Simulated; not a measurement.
# Sb2Ni2O2C2, PBE: a self-consistent calculation at fixed positions

Program: an electronic-structure code (development build), plane waves with its own PAW datasets. The cell is a known structure type with other elements put in, then strained and with its atoms displaced. It was generated, and needn't be a real material.

## Input

Lengths are in Å, energies in eV and positions fractional. Keys for the starting density, mixing and convergence are left out.

```yaml
crystal:
  lattice:
    - [3.717062, -0.02149, -0.046954]
    - [-0.02149, 3.797469, -0.007814]
    - [-0.093998, -0.015642, 7.570927]
  atoms:
    - { symbol: Sb, position: [0.263638, 0.262067, 0.145453] }
    - { symbol: Sb, position: [0.74009, 0.753598, 0.852924] }
    - { symbol: Ni, position: [0.775876, 0.241641, 0.494836] }
    - { symbol: Ni, position: [0.262625, 0.757839, 0.514955] }
    - { symbol: O, position: [0.774985, 0.256849, 0.021352] }
    - { symbol: O, position: [0.256475, 0.741536, 0.000736] }
    - { symbol: C, position: [0.240277, 0.263507, 0.621493] }
    - { symbol: C, position: [0.763441, 0.759437, 0.376369] }
kpoints:
  mp_grid: { grid: [5, 5, 3], shift: [0.5, 0.5, 0.5] }
magnetization:
  spin_polarized: false
scf:
  occupations: { method: fermi_dirac }
  lower_state_search: "off"
hamiltonian:
  pseudopotentials: { kind: paw }
  xc: pbe
basis:
  ecutwfc: 420
```

## Result

- Free energy: -26277.8802 eV per cell, -3284.7350 eV per atom (its zero depends on the PAW datasets)
- Energy extrapolated to zero smearing: -26277.8258 eV per cell
- Valence electrons: 86
- k-points at the start of the run: 38
- Spin: not polarised

Electrons near each atom are the smooth valence density's integral over a sphere (radii in Å: Sb 1.40, Ni 1.38, O 0.95, C 1.06). The spheres may overlap, only waves up to 11 Å⁻¹ are summed, and the values aren't ionic charges.

| Atom | Electrons |
|---|---|
| Sb 1 | 13.15 |
| Sb 2 | 12.97 |
| Ni 3 | 17.95 |
| Ni 4 | 17.90 |
| O 5 | 5.77 |
| O 6 | 5.76 |
| C 7 | 3.52 |
| C 8 | 3.45 |

Long-wave Fourier components of the smooth valence density, as its integral over the cell times exp(-iG·r), in electrons:

| h k l | d, Å | Re | Im |
|---|---|---|---|
| 0 0 1 | 7.569 | -11.8 | 0.29 |
| 0 1 0 | 3.797 | 0.43 | 0.02 |
| 0 0 2 | 3.784 | 33.7 | -3.25 |
| 1 0 0 | 3.716 | 0.70 | -0.20 |
| 0 1 -1 | 3.400 | 11.9 | -0.50 |
| 0 1 1 | 3.388 | -16.2 | 0.60 |
| 1 0 -1 | 3.369 | 7.42 | 0.10 |
| 1 0 1 | 3.303 | -10.8 | -0.15 |
| 0 1 -2 | 2.686 | 18.2 | -1.24 |
| 1 0 -2 | 2.685 | 23.4 | -0.73 |
| 0 1 2 | 2.675 | -16.1 | 0.76 |
| 1 -1 0 | 2.671 | -13.6 | 4.83 |
| 1 1 0 | 2.641 | 13.7 | -2.50 |
| 1 0 2 | 2.619 | -19.1 | 0.10 |

This state isn't known to be the ground state.
